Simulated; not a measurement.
# Au, a composed functional: a self-consistent calculation at fixed positions

Program: an electronic-structure code (development build), plane waves with its own PAW datasets. The cell is a known structure type with other elements put in, at an estimated volume. It was generated, and needn't be a real material.

## Input

Lengths are in Å, energies in eV and positions fractional. Keys for the starting density, mixing and convergence are left out.

```yaml
crystal:
  lattice:
    - [0.0, 2.157397, 2.157397]
    - [2.157397, 0.0, 2.157397]
    - [2.157397, 2.157397, 0.0]
  atoms:
    - { symbol: Au, position: [0.0, 0.0, 0.0] }
kpoints:
  mp_grid: { grid: [7, 7, 7], shift: [0.0, 0.0, 0.0] }
magnetization:
  spin_polarized: false
scf:
  occupations: { method: fermi_dirac }
  lower_state_search: "off"
hamiltonian:
  pseudopotentials: { kind: paw }
  xc: { exchange: rpw86, correlation: pbe }
basis:
  ecutwfc: 420
```

## Result

- Free energy: -13229.0109 eV per cell, -13229.0109 eV per atom (its zero depends on the PAW datasets)
- Energy extrapolated to zero smearing: -13229.0096 eV per cell
- Valence electrons: 19
- k-points at the start of the run: 20
- Spin: not polarised

Electrons near each atom are the smooth valence density's integral over a sphere (radii in Å: Au 1.40). The spheres may overlap, only waves up to 11 Å⁻¹ are summed, and the values aren't ionic charges.

| Atom | Electrons |
|---|---|
| Au 1 | 17.68 |

Long-wave Fourier components of the smooth valence density, as its integral over the cell times exp(-iG·r), in electrons:

| h k l | d, Å | Re | Im |
|---|---|---|---|
| 0 0 1 | 2.491 | 9.65 | 0.00 |
| 0 1 0 | 2.491 | 9.65 | 0.00 |
| 1 0 0 | 2.491 | 9.65 | 0.00 |
| 1 1 1 | 2.491 | 9.65 | 0.00 |
| 0 1 1 | 2.157 | 7.97 | 0.00 |
| 1 0 1 | 2.157 | 7.97 | 0.00 |
| 1 1 0 | 2.157 | 7.97 | 0.00 |
| 0 1 -1 | 1.526 | 3.97 | 0.00 |
| 1 0 -1 | 1.526 | 3.97 | 0.00 |
| 1 1 2 | 1.526 | 3.97 | 0.00 |
| 1 2 1 | 1.526 | 3.97 | 0.00 |
| 1 -1 0 | 1.526 | 3.97 | 0.00 |
| 2 1 1 | 1.526 | 3.97 | 0.00 |
| 0 1 2 | 1.301 | 2.37 | 0.00 |

This state isn't known to be the ground state.
